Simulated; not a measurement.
# Cd5Nb2, PBE: a self-consistent calculation at fixed positions

Program: an electronic-structure code (development build), plane waves with its own PAW datasets. The cell is a crystal's, with a point defect. It was generated, and needn't be a real material.

## Input

Lengths are in Å, energies in eV and positions fractional. Keys for the starting density, mixing and convergence are left out.

```yaml
crystal:
  lattice:
    - [7.982496, 0.030404, 0.076071]
    - [0.015202, 4.209382, -0.09947]
    - [0.038036, -0.09947, 4.210683]
  atoms:
    - { symbol: Cd, position: [0.042831, 0.510319, 0.42732] }
    - { symbol: Cd, position: [0.517692, 0.507587, 0.445107] }
    - { symbol: Cd, position: [0.250583, 0.03744, 0.476206] }
    - { symbol: Cd, position: [0.244848, 0.504053, 0.050392] }
    - { symbol: Cd, position: [0.777375, 0.462233, 0.087306] }
    - { symbol: Nb, position: [0.979223, 0.024407, 0.966847] }
    - { symbol: Nb, position: [0.442248, 0.07274, 0.014593] }
kpoints:
  mp_grid: { grid: [3, 4, 4], shift: [0.0, 0.5, 0.0] }
magnetization:
  spin_polarized: false
scf:
  occupations: { method: gaussian, width: 0.0402 }
  lower_state_search: "off"
hamiltonian:
  pseudopotentials: { kind: paw }
  xc: pbe
basis:
  ecutwfc: 420
```

## Result

- Free energy: -50367.8741 eV per cell, -7195.4106 eV per atom (its zero depends on the PAW datasets)
- Energy extrapolated to zero smearing: -50367.8704 eV per cell
- Valence electrons: 126
- k-points at the start of the run: 24
- Spin: not polarised

Electrons near each atom are the smooth valence density's integral over a sphere (radii in Å: Cd 1.40, Nb 1.40). The spheres may overlap, only waves up to 11 Å⁻¹ are summed, and the values aren't ionic charges.

| Atom | Electrons |
|---|---|
| Cd 1 | 19.30 |
| Cd 2 | 18.99 |
| Cd 3 | 19.30 |
| Cd 4 | 19.49 |
| Cd 5 | 19.07 |
| Nb 6 | 11.27 |
| Nb 7 | 11.51 |

Long-wave Fourier components of the smooth valence density, as its integral over the cell times exp(-iG·r), in electrons:

| h k l | d, Å | Re | Im |
|---|---|---|---|
| 1 0 0 | 7.981 | 3.83 | -24.5 |
| 0 0 1 | 4.207 | 1.53 | -27.3 |
| 0 1 0 | 4.206 | -31.0 | -10.8 |
| 2 0 0 | 3.991 | -2.36 | 0.97 |
| 1 0 1 | 3.751 | 3.31 | 13.1 |
| 1 1 0 | 3.733 | -2.05 | -11.7 |
| 1 -1 0 | 3.708 | -0.86 | -15.3 |
| 1 0 -1 | 3.693 | 4.99 | 13.8 |
| 0 1 -1 | 3.047 | 1.90 | -25.2 |
| 2 0 1 | 2.923 | -23.1 | 21.7 |
| 2 1 0 | 2.907 | 2.58 | 15.6 |
| 0 1 1 | 2.906 | -1.43 | 15.3 |
| 2 -1 0 | 2.883 | -5.22 | 7.78 |
| 2 0 -1 | 2.868 | -19.3 | 13.5 |

This state isn't known to be the ground state.
